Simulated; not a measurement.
# As2Sm2, PBE: a self-consistent calculation at fixed positions

Program: an electronic-structure code (development build), plane waves with its own PAW datasets. The cell is a known structure type with other elements put in, at an estimated volume. It was generated, and needn't be a real material.

## Input

Lengths are in Å, energies in eV and positions fractional. Keys for the starting density, mixing and convergence are left out.

```yaml
crystal:
  lattice:
    - [0.0, 3.856275, 3.856275]
    - [3.856275, 0.0, 3.856275]
    - [3.856275, 3.856275, 0.0]
  atoms:
    - { symbol: As, position: [0.5, 0.5, 0.5] }
    - { symbol: As, position: [0.75, 0.75, 0.75] }
    - { symbol: Sm, position: [0.0, 0.0, 0.0] }
    - { symbol: Sm, position: [0.25, 0.25, 0.25] }
kpoints:
  mp_grid: { grid: [4, 4, 4], shift: [0.0, 0.0, 0.0] }
magnetization:
  spin_polarized: false
scf:
  occupations: { method: fermi_dirac }
  lower_state_search: "off"
hamiltonian:
  pseudopotentials: { kind: paw }
  xc: pbe
basis:
  ecutwfc: 420
```

## Result

- Free energy: -26193.7921 eV per cell, -6548.4480 eV per atom (its zero depends on the PAW datasets)
- Energy extrapolated to zero smearing: -26193.0363 eV per cell
- Valence electrons: 62
- k-points at the start of the run: 8
- Spin: not polarised

Electrons near each atom are the smooth valence density's integral over a sphere (radii in Å: As 1.40, Sm 1.40). The spheres may overlap, only waves up to 11 Å⁻¹ are summed, and the values aren't ionic charges.

| Atom | Electrons |
|---|---|
| As 1 | 13.76 |
| As 2 | 13.76 |
| Sm 3 | 13.69 |
| Sm 4 | 13.69 |

Long-wave Fourier components of the smooth valence density, as its integral over the cell times exp(-iG·r), in electrons:

| h k l | d, Å | Re | Im |
|---|---|---|---|
| 0 1 0 | 4.453 | -0.74 | 0.74 |
| 1 0 0 | 4.453 | -0.74 | 0.74 |
| 0 0 1 | 4.453 | -0.74 | 0.74 |
| 1 1 1 | 4.453 | -0.74 | -0.74 |
| 1 -1 0 | 2.727 | 34.4 | 0.00 |
| 0 1 -1 | 2.727 | 34.4 | 0.00 |
| 1 0 -1 | 2.727 | 34.4 | 0.00 |
| 1 2 1 | 2.727 | 34.4 | 0.00 |
| 2 1 1 | 2.727 | 34.4 | 0.00 |
| 1 1 2 | 2.727 | 34.4 | 0.00 |
| 0 2 1 | 2.325 | -1.66 | -1.66 |
| 2 0 1 | 2.325 | -1.66 | -1.66 |
| 0 1 2 | 2.325 | -1.66 | -1.66 |
| 1 0 2 | 2.325 | -1.66 | -1.66 |

This state isn't known to be the ground state.
